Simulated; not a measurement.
# Ni5Yb, PBE: a self-consistent calculation at fixed positions

Program: an electronic-structure code (development build), plane waves with its own PAW datasets. The cell is strained, with displaced atoms. It was generated, and needn't be a real material.

## Input

Lengths are in Å, energies in eV and positions fractional. Keys for the starting density, mixing and convergence are left out.

```yaml
crystal:
  lattice:
    - [4.839321, 0.004696, -0.012633]
    - [-2.415594, 4.176523, 0.008558]
    - [-0.010408, 0.002132, 3.947792]
  atoms:
    - { symbol: Ni, position: [0.524428, 0.027208, 0.505179] }
    - { symbol: Ni, position: [0.515447, 0.544366, 0.4782] }
    - { symbol: Ni, position: [0.028389, 0.494919, 0.512843] }
    - { symbol: Ni, position: [0.369376, 0.669176, 0.001876] }
    - { symbol: Ni, position: [0.640736, 0.292165, 0.074686] }
    - { symbol: Yb, position: [0.003592, 0.003912, 0.002974] }
kpoints:
  mp_grid: { grid: [4, 4, 5], shift: [0.5, 0.5, 0.5] }
magnetization:
  spin_polarized: false
scf:
  occupations: { method: fermi_dirac }
  lower_state_search: "off"
hamiltonian:
  pseudopotentials: { kind: paw }
  xc: pbe
basis:
  ecutwfc: 420
```

## Result

- Free energy: -42993.7899 eV per cell, -7165.6316 eV per atom (its zero depends on the PAW datasets)
- Energy extrapolated to zero smearing: -42993.5735 eV per cell
- Valence electrons: 114
- k-points at the start of the run: 40
- Spin: not polarised

Electrons near each atom are the smooth valence density's integral over a sphere (radii in Å: Ni 1.38, Yb 1.40). The spheres may overlap, only waves up to 11 Å⁻¹ are summed, and the values aren't ionic charges.

| Atom | Electrons |
|---|---|
| Ni 1 | 18.22 |
| Ni 2 | 18.11 |
| Ni 3 | 17.91 |
| Ni 4 | 18.07 |
| Ni 5 | 18.14 |
| Yb 6 | 22.15 |

Long-wave Fourier components of the smooth valence density, as its integral over the cell times exp(-iG·r), in electrons:

| h k l | d, Å | Re | Im |
|---|---|---|---|
| 1 0 0 | 4.191 | -16.5 | 1.33 |
| 1 -1 0 | 4.184 | -9.81 | 7.93 |
| 0 1 0 | 4.179 | -7.35 | -0.75 |
| 0 0 1 | 3.948 | 2.27 | -7.77 |
| 1 0 -1 | 2.880 | 7.72 | -7.96 |
| 1 -1 -1 | 2.879 | 23.0 | -1.87 |
| 0 1 1 | 2.871 | 14.1 | 1.31 |
| 0 1 -1 | 2.868 | 24.3 | -3.61 |
| 1 0 1 | 2.868 | 17.4 | 4.20 |
| 1 -1 1 | 2.864 | 13.6 | -1.91 |
| 2 -1 0 | 2.420 | 25.7 | -2.68 |
| 1 1 0 | 2.416 | 24.6 | 2.58 |
| 1 -2 0 | 2.412 | 26.2 | -16.6 |
| 2 0 0 | 2.096 | 40.6 | -9.54 |

This state isn't known to be the ground state.
